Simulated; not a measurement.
# TlS2Co2, a composed functional: a self-consistent calculation at fixed positions

Program: an electronic-structure code (development build), plane waves with its own PAW datasets. The cell is a known structure type with other elements put in, then strained and with its atoms displaced. It was generated, and needn't be a real material.

## Input

Lengths are in Å, energies in eV and positions fractional. Keys for the starting density, mixing and convergence are left out.

```yaml
crystal:
  lattice:
    - [-0.001138, 3.719551, 3.8e-05]
    - [3.719537, -0.001138, 0.001504]
    - [1.856562, 1.85914, -6.522776]
  atoms:
    - { symbol: Tl, position: [0.948317, 0.993338, 0.074274] }
    - { symbol: S, position: [0.432544, 0.316987, 0.243816] }
    - { symbol: S, position: [0.60563, 0.659626, 0.723079] }
    - { symbol: Co, position: [0.819971, 0.180904, 0.468038] }
    - { symbol: Co, position: [0.19271, 0.746102, 0.505489] }
kpoints:
  mp_grid: { grid: [5, 5, 3], shift: [0.0, 0.0, 0.5] }
magnetization:
  spin_polarized: false
scf:
  occupations: { method: fermi_dirac, width: 0.0127 }
  lower_state_search: "off"
hamiltonian:
  pseudopotentials: { kind: paw }
  xc: { exchange: { rpbe: 0.32, pbe: 0.68 }, correlation: vwn5 }
basis:
  ecutwfc: 420
```

## Result

- Free energy: -23698.9449 eV per cell, -4739.7890 eV per atom (its zero depends on the PAW datasets)
- Energy extrapolated to zero smearing: -23698.9427 eV per cell
- Valence electrons: 59
- k-points at the start of the run: 38
- Spin: not polarised

Electrons near each atom are the smooth valence density's integral over a sphere (radii in Å: Tl 1.40, S 1.32, Co 1.39). The spheres may overlap, only waves up to 11 Å⁻¹ are summed, and the values aren't ionic charges.

| Atom | Electrons |
|---|---|
| Tl 1 | 11.36 |
| S 2 | 5.54 |
| S 3 | 5.36 |
| Co 4 | 16.93 |
| Co 5 | 16.83 |

Long-wave Fourier components of the smooth valence density, as the integral over the cell of the density times exp(-iG·r), in electrons:

| h k l | d, Å | Re | Im |
|---|---|---|---|
| 0 0 1 | 6.524 | -22.0 | -7.62 |
| 0 1 0 | 3.578 | 10.4 | 1.38 |
| 1 0 0 | 3.577 | 12.6 | 2.84 |
| 1 0 1 | 3.577 | -2.67 | -1.45 |
| 0 1 1 | 3.576 | -6.44 | -7.00 |
| 0 0 2 | 3.262 | 23.8 | -3.04 |
| 0 1 -1 | 2.828 | 7.83 | 2.72 |
| 1 0 -1 | 2.827 | -4.89 | 5.41 |
| 1 0 2 | 2.827 | 13.7 | -2.78 |
| 0 1 2 | 2.826 | 16.4 | -0.16 |
| 1 -1 0 | 2.631 | -9.38 | 6.06 |
| 1 1 1 | 2.629 | -12.5 | -6.69 |
| 1 -1 1 | 2.440 | 22.8 | -4.50 |
| 1 -1 -1 | 2.439 | 21.1 | -2.58 |

This state isn't known to be the ground state. Spin polarisation was switched off, and a magnetic state may lie much lower.
